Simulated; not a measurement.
# Ba2CuBrO2, LDA: a self-consistent calculation at fixed positions

Program: an electronic-structure code (development build), plane waves with its own PAW datasets. The cell is strained, with displaced atoms. It was generated, and needn't be a real material.

## Input

Lengths are in Å, energies in eV and positions fractional. Keys for the starting density, mixing and convergence are left out.

```yaml
crystal:
  lattice:
    - [4.353329, 0.108774, 0.005643]
    - [-2.082463, 3.658529, 0.02031]
    - [-2.132339, 1.244429, 9.925678]
  atoms:
    - { symbol: Ba, position: [0.771954, 0.248623, 0.249011] }
    - { symbol: Ba, position: [0.283886, 0.780576, 0.756617] }
    - { symbol: Cu, position: [0.479327, 0.480218, 0.497067] }
    - { symbol: Br, position: [0.975499, 0.99996, 0.000693] }
    - { symbol: O, position: [0.436157, 0.579605, 0.312864] }
    - { symbol: O, position: [0.539441, 0.474304, 0.668654] }
kpoints:
  mp_grid: { grid: [5, 5, 2], shift: [0.0, 0.0, 0.5] }
magnetization:
  spin_polarized: false
scf:
  occupations: { method: fermi_dirac }
  lower_state_search: "off"
hamiltonian:
  pseudopotentials: { kind: paw }
  xc: lda
basis:
  ecutwfc: 420
```

## Result

- Free energy: -21926.3048 eV per cell, -3654.3841 eV per atom (its zero depends on the PAW datasets)
- Energy extrapolated to zero smearing: -21926.3048 eV per cell
- Valence electrons: 58
- k-points at the start of the run: 25
- Spin: not polarised

Electrons near each atom are the smooth valence density's integral over a sphere (radii in Å: Ba 1.40, Cu 1.40, Br 1.40, O 0.95). The spheres may overlap, only waves up to 11 Å⁻¹ are summed, and the values aren't ionic charges.

| Atom | Electrons |
|---|---|
| Ba 1 | 7.39 |
| Ba 2 | 7.38 |
| Cu 3 | 19.37 |
| Br 4 | 6.08 |
| O 5 | 5.62 |
| O 6 | 5.68 |

Long-wave Fourier components of the smooth valence density, as its integral over the cell times exp(-iG·r), in electrons:

| h k l | d, Å | Re | Im |
|---|---|---|---|
| 0 0 1 | 9.920 | -16.7 | -0.70 |
| 0 0 2 | 4.960 | 2.51 | 0.24 |
| 1 0 0 | 3.810 | -21.9 | -2.12 |
| 1 0 -1 | 3.708 | 17.3 | 4.01 |
| 0 1 0 | 3.675 | -20.2 | -0.42 |
| 1 -1 -1 | 3.646 | -21.6 | -0.83 |
| 0 1 1 | 3.610 | 17.3 | 2.45 |
| 1 -1 0 | 3.562 | 17.9 | 3.35 |
| 1 0 1 | 3.422 | 28.3 | 1.35 |
| 0 0 3 | 3.307 | -3.00 | 0.82 |
| 0 1 -1 | 3.303 | 27.6 | 0.74 |
| 1 -1 -2 | 3.299 | 26.4 | -0.31 |
| 1 0 -2 | 3.213 | -8.54 | -0.97 |
| 0 1 2 | 3.166 | -9.47 | -2.43 |

This state isn't known to be the ground state.
